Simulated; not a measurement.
# Al3Tl2, PBE with spin-orbit coupling: a self-consistent calculation at fixed positions

Program: an electronic-structure code (development build), plane waves with its own PAW datasets. The cell is a known structure type with other elements put in, at an estimated volume. It was generated, and needn't be a real material.

## Input

Lengths are in Å, energies in eV and positions fractional. Keys for the starting density, mixing and convergence are left out.

```yaml
crystal:
  lattice:
    - [4.54204, 0.0, 0.0]
    - [-2.27102, 3.933523, 0.0]
    - [0.0, 0.0, 7.180824]
  atoms:
    - { symbol: Al, position: [0.3333, 0.6667, 0.63] }
    - { symbol: Al, position: [0.6667, 0.3333, 0.37] }
    - { symbol: Tl, position: [0.3333, 0.6667, 0.235] }
    - { symbol: Tl, position: [0.6667, 0.3333, 0.765] }
    - { symbol: Al, position: [0.0, 0.0, 0.0] }
kpoints:
  mp_grid: { grid: [5, 5, 3], shift: [0.0, 0.0, 0.0] }
magnetization:
  noncollinear: true
  spin_orbit: true
scf:
  occupations: { method: cold, width: 0.0253 }
hamiltonian:
  pseudopotentials: { kind: paw_fr }
  xc: pbe
basis:
  ecutwfc: 420
```

## Result

- Free energy: -24570.2778 eV per cell, -4914.0556 eV per atom (its zero depends on the PAW datasets)
- Energy extrapolated to zero smearing: -24570.2776 eV per cell
- Valence electrons: 35
- k-points at the start of the run: 24
- Spin: spinor wavefunctions, with every site's spin moment under 0.01 μB

Electrons near each atom are the smooth valence density's integral over a sphere (radii in Å: Al 1.40, Tl 1.40). The spheres may overlap, only waves up to 11 Å⁻¹ are summed, and the values aren't ionic charges.

| Atom | Electrons |
|---|---|
| Al 1 | 1.86 |
| Al 2 | 1.86 |
| Tl 3 | 11.43 |
| Tl 4 | 11.43 |
| Al 5 | 1.67 |

Long-wave Fourier components of the smooth valence density, as its integral over the cell times exp(-iG·r), in electrons:

| h k l | d, Å | Re | Im |
|---|---|---|---|
| 0 0 1 | 7.181 | 1.34 | 0.00 |
| 1 0 0 | 3.933 | -8.82 | 0.00 |
| 0 1 0 | 3.933 | -8.82 | 0.00 |
| 1 -1 0 | 3.933 | -8.83 | 0.00 |
| 0 0 2 | 3.590 | -15.3 | 0.00 |
| 1 0 1 | 3.450 | -12.2 | 0.00 |
| 1 0 -1 | 3.450 | 13.2 | 0.00 |
| 0 1 1 | 3.450 | 13.2 | 0.00 |
| 0 1 -1 | 3.450 | -12.2 | 0.00 |
| 1 -1 1 | 3.450 | 13.2 | 0.00 |
| 1 -1 -1 | 3.450 | -12.2 | 0.00 |
| 0 1 2 | 2.652 | 8.25 | 0.00 |
| 0 1 -2 | 2.652 | 3.77 | 0.00 |
| 1 0 2 | 2.652 | 3.77 | 0.00 |

This state isn't known to be the ground state.
